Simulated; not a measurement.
# ErBi2Mn2, PBE: a self-consistent calculation at fixed positions

Program: an electronic-structure code (development build), plane waves with its own PAW datasets. The cell is a known structure type with other elements put in, at an estimated volume. It was generated, and needn't be a real material.

## Input

Lengths are in Å, energies in eV and positions fractional. Keys for the starting density, mixing and convergence are left out.

```yaml
crystal:
  lattice:
    - [4.65060157, 0.0, 0.0]
    - [-2.32530079, 4.02754257, 0.0]
    - [0.0, 0.0, 7.63778195]
  atoms:
    - { symbol: Er, position: [0.0, 0.0, 0.0], spin: 3.0 }
    - { symbol: Bi, position: [0.6667, 0.3333, 0.24992], spin: 0.0 }
    - { symbol: Bi, position: [0.3333, 0.6667, 0.75008], spin: 0.0 }
    - { symbol: Mn, position: [0.6667, 0.3333, 0.6276], spin: 4.5 }
    - { symbol: Mn, position: [0.3333, 0.6667, 0.3724], spin: 4.5 }
kpoints:
  mp_grid: { grid: [5, 5, 3], shift: [0.0, 0.0, 0.5] }
magnetization:
  spin_polarized: true
scf:
  occupations: { method: fermi_dirac }
hamiltonian:
  pseudopotentials: { kind: paw }
  xc: pbe
basis:
  ecutwfc: 420
```

## Result

- Free energy: -44678.1760 eV per cell, -8935.6352 eV per atom (its zero depends on the PAW datasets)
- Energy extrapolated to zero smearing: -44678.0591 eV per cell
- Valence electrons: 82
- k-points at the start of the run: 38 (the crystal's symmetry wasn't imposed)
- Spin: collinear
- Total spin moment of the cell: about 2.4 μB

Electrons near each atom are the smooth valence density's integral over a sphere (radii in Å: Er 1.40, Bi 1.40, Mn 1.40). The spheres may overlap, only waves up to 11 Å⁻¹ are summed, and the values aren't ionic charges. The spin moments are the program's own, from other spheres that don't overlap.

| Atom | Electrons | Spin moment, μB |
|---|---|---|
| Er 1 | 19.85 | 2.37 |
| Bi 2 | 13.03 | 0.00 |
| Bi 3 | 13.03 | 0.00 |
| Mn 4 | 13.94 | 4.04 |
| Mn 5 | 13.93 | -4.05 |

Long-wave Fourier components of the smooth valence density, as its integral over the cell times exp(-iG·r), in electrons:

| h k l | d, Å | Re | Im |
|---|---|---|---|
| 0 0 1 | 7.638 | 0.75 | 0.01 |
| 0 1 0 | 4.027 | -5.31 | 0.00 |
| 1 -1 0 | 4.027 | -5.34 | 0.00 |
| 1 0 0 | 4.027 | -5.31 | 0.00 |
| 0 0 2 | 3.819 | -4.02 | 0.00 |
| 0 1 1 | 3.563 | 21.7 | 0.00 |
| 0 1 -1 | 3.563 | 25.9 | 0.00 |
| 1 -1 1 | 3.563 | 21.7 | 0.00 |
| 1 -1 -1 | 3.563 | 25.9 | 0.00 |
| 1 0 1 | 3.563 | 25.9 | 0.00 |
| 1 0 -1 | 3.563 | 21.7 | 0.00 |
| 0 1 2 | 2.771 | 4.31 | 0.00 |
| 0 1 -2 | 2.771 | 38.3 | 0.00 |
| 1 -1 2 | 2.771 | 4.32 | 0.00 |

This state isn't known to be the ground state. An open f shell has many self-consistent states, and a run often ends in a higher one.
